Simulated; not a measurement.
# Bi6Ag6K12, r2SCAN: a self-consistent calculation at fixed positions

Program: an electronic-structure code (development build), plane waves with its own PAW datasets. The cell is a slab in vacuum. It was generated, and needn't be a real material.

## Input

Lengths are in Å, energies in eV and positions fractional. Keys for the starting density, mixing and convergence are left out.

```yaml
crystal:
  lattice:
    - [6.279688, 0.0, 0.0]
    - [-0.228213, 6.546984, 0.0]
    - [0.0, 0.0, 31.573235]
  atoms:
    - { symbol: Bi, position: [0.790765, 0.399291, 0.130567] }
    - { symbol: Bi, position: [0.779101, 0.573687, 0.338464] }
    - { symbol: Bi, position: [0.776905, 0.835125, 0.537007] }
    - { symbol: Bi, position: [0.226278, 0.792957, 0.025486] }
    - { symbol: Bi, position: [0.272301, 0.002952, 0.221286] }
    - { symbol: Bi, position: [0.263931, 0.225524, 0.419354] }
    - { symbol: Ag, position: [0.969541, 0.563605, 0.074337] }
    - { symbol: Ag, position: [0.991225, 0.796487, 0.272092] }
    - { symbol: Ag, position: [0.011572, 0.057823, 0.475235] }
    - { symbol: Ag, position: [0.529671, 0.564556, 0.078002] }
    - { symbol: Ag, position: [0.518811, 0.814444, 0.275479] }
    - { symbol: Ag, position: [0.515794, 0.057179, 0.473038] }
    - { symbol: K, position: [0.744483, 0.904767, 0.170371] }
    - { symbol: K, position: [0.743012, 0.098746, 0.374195] }
    - { symbol: K, position: [0.765908, 0.337013, 0.579009] }
    - { symbol: K, position: [0.256452, 0.540059, 0.184592] }
    - { symbol: K, position: [0.258466, 0.759914, 0.377202] }
    - { symbol: K, position: [0.274754, 0.972751, 0.586855] }
    - { symbol: K, position: [0.284186, 0.091548, 0.109934] }
    - { symbol: K, position: [0.271892, 0.30779, 0.31363] }
    - { symbol: K, position: [0.269142, 0.588115, 0.514065] }
    - { symbol: K, position: [0.758614, 0.089372, 0.03596] }
    - { symbol: K, position: [0.771728, 0.294975, 0.233985] }
    - { symbol: K, position: [0.772152, 0.476073, 0.446843] }
kpoints:
  mp_grid: { grid: [3, 3, 1], shift: [0.0, 0.0, 0.0] }
magnetization:
  spin_polarized: false
scf:
  occupations: { method: gaussian, width: 0.0194 }
  lower_state_search: "off"
hamiltonian:
  pseudopotentials: { kind: paw }
  xc: r2scan
basis:
  ecutwfc: 500
```

## Result

- Free energy: -138604.4897 eV per cell, -5775.1871 eV per atom (its zero depends on the PAW datasets)
- Energy extrapolated to zero smearing: -138604.4869 eV per cell
- Valence electrons: 312
- k-points at the start of the run: 5
- Spin: not polarised

Electrons near each atom are the smooth valence density's integral over a sphere (radii in Å: Bi 1.40, Ag 1.40, K 1.40). The spheres may overlap, only waves up to 11 Å⁻¹ are summed, and the values aren't ionic charges.

| Atom | Electrons |
|---|---|
| Bi 1 | 13.22 |
| Bi 2 | 12.96 |
| Bi 3 | 12.95 |
| Bi 4 | 12.90 |
| Bi 5 | 13.05 |
| Bi 6 | 13.09 |
| Ag 7 | 18.34 |
| Ag 8 | 18.05 |
| Ag 9 | 18.11 |
| Ag 10 | 18.09 |
| Ag 11 | 18.05 |
| Ag 12 | 18.08 |
| K 13 | 7.86 |
| K 14 | 7.87 |
| K 15 | 7.82 |
| K 16 | 7.86 |
| K 17 | 7.86 |
| K 18 | 7.82 |
| K 19 | 7.85 |
| K 20 | 7.85 |
| K 21 | 7.83 |
| K 22 | 7.81 |
| K 23 | 7.85 |
| K 24 | 7.86 |

Long-wave Fourier components of the smooth valence density, as its integral over the cell times exp(-iG·r), in electrons:

| h k l | d, Å | Re | Im |
|---|---|---|---|
| 0 0 1 | 31.573 | -41.8 | -152 |
| 0 0 2 | 15.787 | 43.5 | -28.2 |
| 0 0 3 | 10.524 | -24.4 | -28.6 |
| 0 0 4 | 7.893 | 33.7 | -46.3 |
| 0 1 0 | 6.547 | 18.3 | 27.1 |
| 0 1 1 | 6.411 | -26.8 | 22.7 |
| 0 1 -1 | 6.411 | -67.8 | 18.6 |
| 0 0 5 | 6.315 | -37.9 | -48.1 |
| 1 0 0 | 6.276 | 4.10 | 9.65 |
| 1 0 1 | 6.155 | 4.90 | -3.56 |
| 1 0 -1 | 6.155 | -0.91 | -3.16 |
| 0 1 2 | 6.048 | 15.5 | 5.17 |
| 0 1 -2 | 6.048 | -2.44 | -38.9 |
| 1 0 2 | 5.832 | 14.6 | 0.10 |

This state isn't known to be the ground state.
